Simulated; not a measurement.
# ScPtSb, PBE: a self-consistent calculation at fixed positions

Program: an electronic-structure code (development build), plane waves with its own PAW datasets. The cell is a known structure type with other elements put in, at an estimated volume. It was generated, and needn't be a real material.

## Input

Lengths are in Å, energies in eV and positions fractional. Keys for the starting density, mixing and convergence are left out.

```yaml
crystal:
  lattice:
    - [0.0, 3.261745, 3.261745]
    - [3.261745, 0.0, 3.261745]
    - [3.261745, 3.261745, 0.0]
  atoms:
    - { symbol: Sc, position: [0.25, 0.25, 0.25] }
    - { symbol: Pt, position: [0.5, 0.5, 0.5] }
    - { symbol: Sb, position: [0.0, 0.0, 0.0] }
kpoints:
  mp_grid: { grid: [5, 5, 5], shift: [0.0, 0.0, 0.0] }
magnetization:
  spin_polarized: false
scf:
  occupations: { method: gaussian, width: 0.0499 }
  lower_state_search: "off"
hamiltonian:
  pseudopotentials: { kind: paw }
  xc: pbe
basis:
  ecutwfc: 420
```

## Result

- Free energy: -21144.8862 eV per cell, -7048.2954 eV per atom (its zero depends on the PAW datasets)
- Energy extrapolated to zero smearing: -21144.8832 eV per cell
- Valence electrons: 44
- k-points at the start of the run: 10
- Spin: not polarised

Electrons near each atom are the smooth valence density's integral over a sphere (radii in Å: Sc 1.40, Pt 1.40, Sb 1.40). The spheres may overlap, only waves up to 11 Å⁻¹ are summed, and the values aren't ionic charges.

| Atom | Electrons |
|---|---|
| Sc 1 | 9.73 |
| Pt 2 | 16.86 |
| Sb 3 | 13.14 |

Long-wave Fourier components of the smooth valence density, as its integral over the cell times exp(-iG·r), in electrons:

| h k l | d, Å | Re | Im |
|---|---|---|---|
| 0 0 1 | 3.766 | -2.51 | -7.44 |
| 0 1 0 | 3.766 | -2.51 | -7.44 |
| 1 0 0 | 3.766 | -2.51 | -7.44 |
| 1 1 1 | 3.766 | -2.51 | 7.44 |
| 0 1 1 | 3.262 | 14.4 | 0.00 |
| 1 0 1 | 3.262 | 14.4 | 0.00 |
| 1 1 0 | 3.262 | 14.4 | 0.00 |
| 0 1 -1 | 2.306 | 19.7 | 0.00 |
| 1 0 -1 | 2.306 | 19.7 | 0.00 |
| 1 1 2 | 2.306 | 19.7 | 0.00 |
| 1 -1 0 | 2.306 | 19.7 | 0.00 |
| 1 2 1 | 2.306 | 19.7 | 0.00 |
| 2 1 1 | 2.306 | 19.7 | 0.00 |
| 1 1 -1 | 1.967 | -0.46 | -3.92 |

This state isn't known to be the ground state.
